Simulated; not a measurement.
# SbNHg3, a composed functional: a self-consistent calculation at fixed positions

Program: an electronic-structure code (development build), plane waves with its own PAW datasets. The cell is a known structure type with other elements put in, at an estimated volume. It was generated, and needn't be a real material.

## Input

Lengths are in Å, energies in eV and positions fractional. Keys for the starting density, mixing and convergence are left out.

```yaml
crystal:
  lattice:
    - [4.805439, 0.0, 0.0]
    - [0.0, 4.805439, 0.0]
    - [0.0, 0.0, 4.805439]
  atoms:
    - { symbol: Sb, position: [0.5, 0.5, 0.5] }
    - { symbol: "N", position: [0.0, 0.0, 0.0] }
    - { symbol: Hg, position: [0.0, 0.5, 0.5] }
    - { symbol: Hg, position: [0.5, 0.0, 0.5] }
    - { symbol: Hg, position: [0.5, 0.5, 0.0] }
kpoints:
  mp_grid: { grid: [4, 4, 4], shift: [0.0, 0.0, 0.0] }
magnetization:
  spin_polarized: false
scf:
  occupations: { method: fermi_dirac }
  lower_state_search: "off"
hamiltonian:
  pseudopotentials: { kind: paw }
  xc: { exchange: r2scan, correlation: pbe }
basis:
  ecutwfc: 500
```

## Result

- Free energy: -48350.2505 eV per cell, -9670.0501 eV per atom (its zero depends on the PAW datasets)
- Energy extrapolated to zero smearing: -48350.1574 eV per cell
- Valence electrons: 80
- k-points at the start of the run: 10
- Spin: not polarised

Electrons near each atom are the smooth valence density's integral over a sphere (radii in Å: Sb 1.40, N 1.02, Hg 1.40). The spheres may overlap, only waves up to 11 Å⁻¹ are summed, and the values aren't ionic charges.

| Atom | Electrons |
|---|---|
| Sb 1 | 14.22 |
| N 2 | 4.24 |
| Hg 3 | 18.89 |
| Hg 4 | 18.89 |
| Hg 5 | 18.89 |

Long-wave Fourier components of the smooth valence density, as its integral over the cell times exp(-iG·r), in electrons:

| h k l | d, Å | Re | Im |
|---|---|---|---|
| 0 0 1 | 4.805 | -23.7 | 0.00 |
| 0 1 0 | 4.805 | -23.7 | 0.00 |
| 1 0 0 | 4.805 | -23.7 | 0.00 |
| 0 1 1 | 3.398 | -0.22 | 0.00 |
| 0 1 -1 | 3.398 | -0.22 | 0.00 |
| 1 0 1 | 3.398 | -0.22 | 0.00 |
| 1 0 -1 | 3.398 | -0.22 | 0.00 |
| 1 1 0 | 3.398 | -0.22 | 0.00 |
| 1 -1 0 | 3.398 | -0.22 | 0.00 |
| 1 1 1 | 2.774 | 29.8 | 0.00 |
| 1 1 -1 | 2.774 | 29.8 | 0.00 |
| 1 -1 1 | 2.774 | 29.8 | 0.00 |
| 1 -1 -1 | 2.774 | 29.8 | 0.00 |
| 0 0 2 | 2.403 | 39.9 | 0.00 |

This state isn't known to be the ground state.
